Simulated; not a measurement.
# Ni2MnIn, PBE: a self-consistent calculation at fixed positions

Program: an electronic-structure code (development build), plane waves with its own PAW datasets. The cell is a known structure type with other elements put in, at an estimated volume. It was generated, and needn't be a real material.

## Input

Lengths are in Å, energies in eV and positions fractional. Keys for the starting density, mixing and convergence are left out.

```yaml
crystal:
  lattice:
    - [0.0, 2.97992923, 2.97992923]
    - [2.97992923, 0.0, 2.97992923]
    - [2.97992923, 2.97992923, 0.0]
  atoms:
    - { symbol: Ni, position: [0.0, 0.0, 0.0], spin: 2, spin_axis: [1.0, 0.0, 0.0] }
    - { symbol: Mn, position: [0.25, 0.25, 0.25], spin: 4.5, spin_axis: [-0.5, 0.86602, 0.0] }
    - { symbol: Ni, position: [0.5, 0.5, 0.5], spin: 2, spin_axis: [-0.49999, -0.86603, 0.0] }
    - { symbol: In, position: [0.75, 0.75, 0.75] }
kpoints:
  mp_grid: { grid: [5, 5, 5], shift: [0.0, 0.0, 0.0] }
magnetization:
  noncollinear: true
  spin_orbit: false
scf:
  occupations: { method: fermi_dirac }
hamiltonian:
  pseudopotentials: { kind: paw }
  xc: pbe
basis:
  ecutwfc: 420
```

## Result

- Free energy: -21176.4097 eV per cell, -5294.1024 eV per atom (its zero depends on the PAW datasets)
- Energy extrapolated to zero smearing: -21176.3560 eV per cell
- Valence electrons: 64
- k-points at the start of the run: 10
- Spin: spinor wavefunctions
- Total spin moment of the cell: about (-2.2, 3.8, 0.0) μB

Electrons near each atom are the smooth valence density's integral over a sphere (radii in Å: Ni 1.38, Mn 1.40, In 1.40). The spheres may overlap, only waves up to 11 Å⁻¹ are summed, and the values aren't ionic charges. The spin moments are the program's own, under a smooth weight round each atom that overlaps its neighbours', so an atom can show some of a neighbour's spin and they needn't add up to the total.

| Atom | Electrons | Spin moment (x, y, z), μB |
|---|---|---|
| Ni 1 | 17.88 | -0.23, 0.39, 0.00 |
| Mn 2 | 14.53 | -1.64, 2.84, 0.00 |
| Ni 3 | 17.88 | -0.23, 0.39, 0.00 |
| In 4 | 11.95 | 0.01, -0.01, 0.00 |

Long-wave Fourier components of the smooth valence density, as its integral over the cell times exp(-iG·r), in electrons:

| h k l | d, Å | Re | Im |
|---|---|---|---|
| 0 0 1 | 3.441 | 0.00 | -2.75 |
| 0 1 0 | 3.441 | 0.00 | -2.75 |
| 1 0 0 | 3.441 | 0.00 | -2.75 |
| 1 1 1 | 3.441 | 0.00 | 2.75 |
| 0 1 1 | 2.980 | 9.33 | 0.00 |
| 1 0 1 | 2.980 | 9.33 | 0.00 |
| 1 1 0 | 2.980 | 9.33 | 0.00 |
| 0 1 -1 | 2.107 | 34.8 | 0.00 |
| 1 0 -1 | 2.107 | 34.8 | 0.00 |
| 1 1 2 | 2.107 | 34.8 | 0.00 |
| 1 2 1 | 2.107 | 34.8 | 0.00 |
| 1 -1 0 | 2.107 | 34.8 | 0.00 |
| 2 1 1 | 2.107 | 34.8 | 0.00 |
| 0 1 2 | 1.797 | 0.00 | 2.67 |

This state isn't known to be the ground state.
